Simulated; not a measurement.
# Al2Cl4Cs2Pt, r2SCAN: a self-consistent calculation at fixed positions

Program: an electronic-structure code (development build), plane waves with its own PAW datasets. The cell is a known structure type with other elements put in, then strained and with its atoms displaced. It was generated, and needn't be a real material.

## Input

Lengths are in Å, energies in eV and positions fractional. Keys for the starting density, mixing and convergence are left out.

```yaml
crystal:
  lattice:
    - [-3.697061, 3.726389, 4.109211]
    - [3.736352, -3.728631, 4.146843]
    - [3.666987, 3.698557, -4.111242]
  atoms:
    - { symbol: Al, position: [0.338078, 0.327954, 0.991521] }
    - { symbol: Al, position: [0.647934, 0.640128, 0.993459] }
    - { symbol: Cl, position: [0.205538, 0.198387, 0.403013] }
    - { symbol: Cl, position: [0.190192, 0.789384, 0.997186] }
    - { symbol: Cl, position: [0.794475, 0.795984, 0.597047] }
    - { symbol: Cl, position: [0.800323, 0.200546, 0.995942] }
    - { symbol: Cs, position: [0.743563, 0.234786, 0.491382] }
    - { symbol: Cs, position: [0.246092, 0.768726, 0.502365] }
    - { symbol: Pt, position: [0.014793, 0.005813, 0.006282] }
kpoints:
  mp_grid: { grid: [3, 3, 4], shift: [0.0, 0.5, 0.0] }
magnetization:
  spin_polarized: false
scf:
  occupations: { method: fermi_dirac }
  lower_state_search: "off"
hamiltonian:
  pseudopotentials: { kind: paw }
  xc: r2scan
basis:
  ecutwfc: 500
```

## Result

- Free energy: -29327.5616 eV per cell, -3258.6180 eV per atom (its zero depends on the PAW datasets)
- Energy extrapolated to zero smearing: -29327.4873 eV per cell
- Valence electrons: 70
- k-points at the start of the run: 19
- Spin: not polarised

Electrons near each atom are the smooth valence density's integral over a sphere (radii in Å: Al 1.40, Cl 1.28, Cs 1.40, Pt 1.40). The spheres may overlap, only waves up to 11 Å⁻¹ are summed, and the values aren't ionic charges.

| Atom | Electrons |
|---|---|
| Al 1 | 1.82 |
| Al 2 | 1.77 |
| Cl 3 | 6.58 |
| Cl 4 | 6.59 |
| Cl 5 | 6.49 |
| Cl 6 | 6.47 |
| Cs 7 | 6.72 |
| Cs 8 | 6.72 |
| Pt 9 | 18.05 |

Long-wave Fourier components of the smooth valence density, as its integral over the cell times exp(-iG·r), in electrons:

| h k l | d, Å | Re | Im |
|---|---|---|---|
| 0 1 0 | 5.538 | 21.2 | -0.61 |
| 0 1 -1 | 5.522 | 18.8 | 0.05 |
| 1 0 0 | 5.519 | 20.1 | -1.39 |
| 1 0 -1 | 5.486 | 20.4 | -0.78 |
| 1 -1 0 | 5.264 | 8.57 | -1.75 |
| 0 0 1 | 5.221 | 8.42 | -0.42 |
| 1 1 -1 | 4.128 | 22.6 | -0.75 |
| 1 -1 1 | 3.712 | 8.26 | -0.72 |
| 1 -1 -1 | 3.701 | 8.53 | 0.08 |
| 0 2 -1 | 3.260 | 19.1 | -0.75 |
| 1 1 0 | 3.248 | 19.1 | -1.05 |
| 2 0 -1 | 3.237 | 19.6 | -1.62 |
| 1 1 -2 | 3.228 | 19.4 | -0.71 |
| 1 -2 1 | 3.093 | 7.80 | -0.51 |

This state isn't known to be the ground state.
